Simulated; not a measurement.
# OsZnBa2O6, PBE +U: a self-consistent calculation at fixed positions

Program: an electronic-structure code (development build), plane waves with its own PAW datasets. The cell is a known structure type with other elements put in, at an estimated volume. It was generated, and needn't be a real material.

## Input

Lengths are in Å, energies in eV and positions fractional. Keys for the starting density, mixing and convergence are left out.

```yaml
crystal:
  lattice:
    - [0.0, 4.02518343, 4.02518343]
    - [4.02518343, 0.0, 4.02518343]
    - [4.02518343, 4.02518343, 0.0]
  atoms:
    - { symbol: Os, position: [0.0, 0.0, 0.0], spin: 2.0 }
    - { symbol: Zn, position: [0.5, 0.5, 0.5] }
    - { symbol: Ba, position: [0.25, 0.25, 0.25] }
    - { symbol: Ba, position: [0.75, 0.75, 0.75] }
    - { symbol: O, position: [0.763342036, 0.236657964, 0.236657964] }
    - { symbol: O, position: [0.236657964, 0.763342036, 0.763342036] }
    - { symbol: O, position: [0.236657964, 0.763342036, 0.236657964] }
    - { symbol: O, position: [0.763342036, 0.236657964, 0.763342036] }
    - { symbol: O, position: [0.236657964, 0.236657964, 0.763342036] }
    - { symbol: O, position: [0.763342036, 0.763342036, 0.236657964] }
kpoints:
  mp_grid: { grid: [4, 4, 4], shift: [0.0, 0.0, 0.0] }
magnetization:
  spin_polarized: true
scf:
  occupations: { method: fermi_dirac, width: 0.0218 }
hamiltonian:
  pseudopotentials: { kind: paw }
  xc: pbe
  hubbard:
    projectors: all-electron-ortho-atomic
    sites: [{ species: Os, l: d, u_eff: 2.47 }]
basis:
  ecutwfc: 420
```

## Result

- Free energy: -30008.7339 eV per cell, -3000.8734 eV per atom (its zero depends on the PAW datasets)
- Energy extrapolated to zero smearing: -30008.7286 eV per cell
- Valence electrons: 84
- k-points at the start of the run: 8
- Spin: collinear
- Total spin moment of the cell: about 2.0 μB

Electrons near each atom are the smooth valence density's integral over a sphere (radii in Å: Os 1.40, Zn 1.40, Ba 1.40, O 0.95). The spheres may overlap, only waves up to 11 Å⁻¹ are summed, and the values aren't ionic charges. The spin moments are the program's own, from other spheres that don't overlap.

| Atom | Electrons | Spin moment, μB |
|---|---|---|
| Os 1 | 15.98 | 0.88 |
| Zn 2 | 11.42 | 0.01 |
| Ba 3 | 7.40 | 0.01 |
| Ba 4 | 7.40 | 0.01 |
| O 5 | 5.74 | 0.07 |
| O 6 | 5.74 | 0.07 |
| O 7 | 5.74 | 0.07 |
| O 8 | 5.74 | 0.07 |
| O 9 | 5.74 | 0.07 |
| O 10 | 5.74 | 0.07 |

Eigenvalues of the Hubbard occupation matrices (spin up; spin down):

- Os 1 5d: 0.47 0.47 0.86 0.86 0.86; 0.43 0.43 0.43 0.45 0.45

Long-wave Fourier components of the smooth valence density, as its integral over the cell times exp(-iG·r), in electrons:

| h k l | d, Å | Re | Im |
|---|---|---|---|
| 0 0 1 | 4.648 | 4.77 | 0.00 |
| 0 1 0 | 4.648 | 4.77 | 0.00 |
| 1 0 0 | 4.648 | 4.77 | 0.00 |
| 1 1 1 | 4.648 | 4.77 | 0.00 |
| 0 1 1 | 4.025 | 20.6 | 0.00 |
| 1 0 1 | 4.025 | 20.6 | 0.00 |
| 1 1 0 | 4.025 | 20.6 | 0.00 |
| 0 1 -1 | 2.846 | 14.2 | 0.00 |
| 1 0 -1 | 2.846 | 14.2 | 0.00 |
| 1 1 2 | 2.846 | 14.2 | 0.00 |
| 1 -1 0 | 2.846 | 14.2 | 0.00 |
| 1 2 1 | 2.846 | 14.2 | 0.00 |
| 2 1 1 | 2.846 | 14.2 | 0.00 |
| 0 1 2 | 2.427 | -1.14 | 0.00 |

This state isn't known to be the ground state.
